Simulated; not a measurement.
# F6NiSn, r2SCAN +U: a self-consistent calculation at fixed positions

Program: an electronic-structure code (development build), plane waves with its own PAW datasets. The cell is a known structure type with other elements put in, at an estimated volume. It was generated, and needn't be a real material.

## Input

Lengths are in Å, energies in eV and positions fractional. Keys for the starting density, mixing and convergence are left out.

```yaml
crystal:
  lattice:
    - [2.56469626, 4.44218476, 0.0]
    - [-2.56469626, 4.44218476, 0.0]
    - [-2.56469626, 1.48072456, 4.60612546]
  atoms:
    - { symbol: F, position: [0.421, 0.56, 0.249] }
    - { symbol: F, position: [0.019, 0.172, 0.249] }
    - { symbol: F, position: [0.809, 0.77, 0.249] }
    - { symbol: F, position: [0.579, 0.44, 0.751] }
    - { symbol: F, position: [0.981, 0.828, 0.751] }
    - { symbol: F, position: [0.191, 0.23, 0.751] }
    - { symbol: Ni, position: [0.5, 0.0, 0.5] }
    - { symbol: Sn, position: [0.0, 0.0, 0.0] }
kpoints:
  mp_grid: { grid: [4, 5, 4], shift: [0.0, 0.0, 0.0] }
magnetization:
  spin_polarized: true
scf:
  occupations: { method: tetrahedron }
hamiltonian:
  pseudopotentials: { kind: paw }
  xc: r2scan
  hubbard: { projectors: atomic, sites: [{ species: Ni, l: d, u_eff: 1.38 }] }
basis:
  ecutwfc: 500
```

## Result

- Free energy: -16742.9888 eV per cell, -2092.8736 eV per atom (its zero depends on the PAW datasets)
- Valence electrons: 74
- k-points at the start of the run: 42
- Spin: collinear
- Total spin moment of the cell: about 2.0 μB

Electrons near each atom are the smooth valence density's integral over a sphere (radii in Å: F 0.96, Ni 1.38, Sn 1.40). The spheres may overlap, only waves up to 11 Å⁻¹ are summed, and the values aren't ionic charges. The spin moments are the program's own, from other spheres that don't overlap.

| Atom | Electrons | Spin moment, μB |
|---|---|---|
| F 1 | 6.74 | 0.02 |
| F 2 | 6.74 | 0.02 |
| F 3 | 6.74 | 0.02 |
| F 4 | 6.74 | 0.02 |
| F 5 | 6.74 | 0.02 |
| F 6 | 6.74 | 0.02 |
| Ni 7 | 16.37 | 1.83 |
| Sn 8 | 12.96 | 0.00 |

Eigenvalues of the Hubbard occupation matrices (spin up; spin down):

- Ni 7 3d: 1.00 1.00 1.00 1.00 1.00; 0.10 0.10 1.00 1.00 1.00

Long-wave Fourier components of the smooth valence density, as its integral over the cell times exp(-iG·r), in electrons:

| h k l | d, Å | Re | Im |
|---|---|---|---|
| 0 0 1 | 4.606 | -4.69 | 0.00 |
| 1 1 0 | 4.229 | 0.96 | 0.00 |
| 0 1 1 | 4.229 | 0.96 | 0.00 |
| 1 0 0 | 4.229 | 0.96 | 0.00 |
| 1 1 1 | 3.736 | 19.6 | 0.00 |
| 0 1 0 | 3.736 | 19.6 | 0.00 |
| 1 0 -1 | 3.736 | 19.6 | 0.00 |
| 0 1 2 | 2.727 | 23.6 | 0.00 |
| 1 0 1 | 2.727 | 23.6 | 0.00 |
| 1 1 -1 | 2.727 | 23.6 | 0.00 |
| 2 1 0 | 2.565 | 6.11 | 0.00 |
| 1 2 1 | 2.565 | 6.11 | 0.00 |
| 1 -1 -1 | 2.565 | 6.11 | 0.00 |
| 1 1 2 | 2.347 | -9.83 | 0.00 |

This state isn't known to be the ground state.
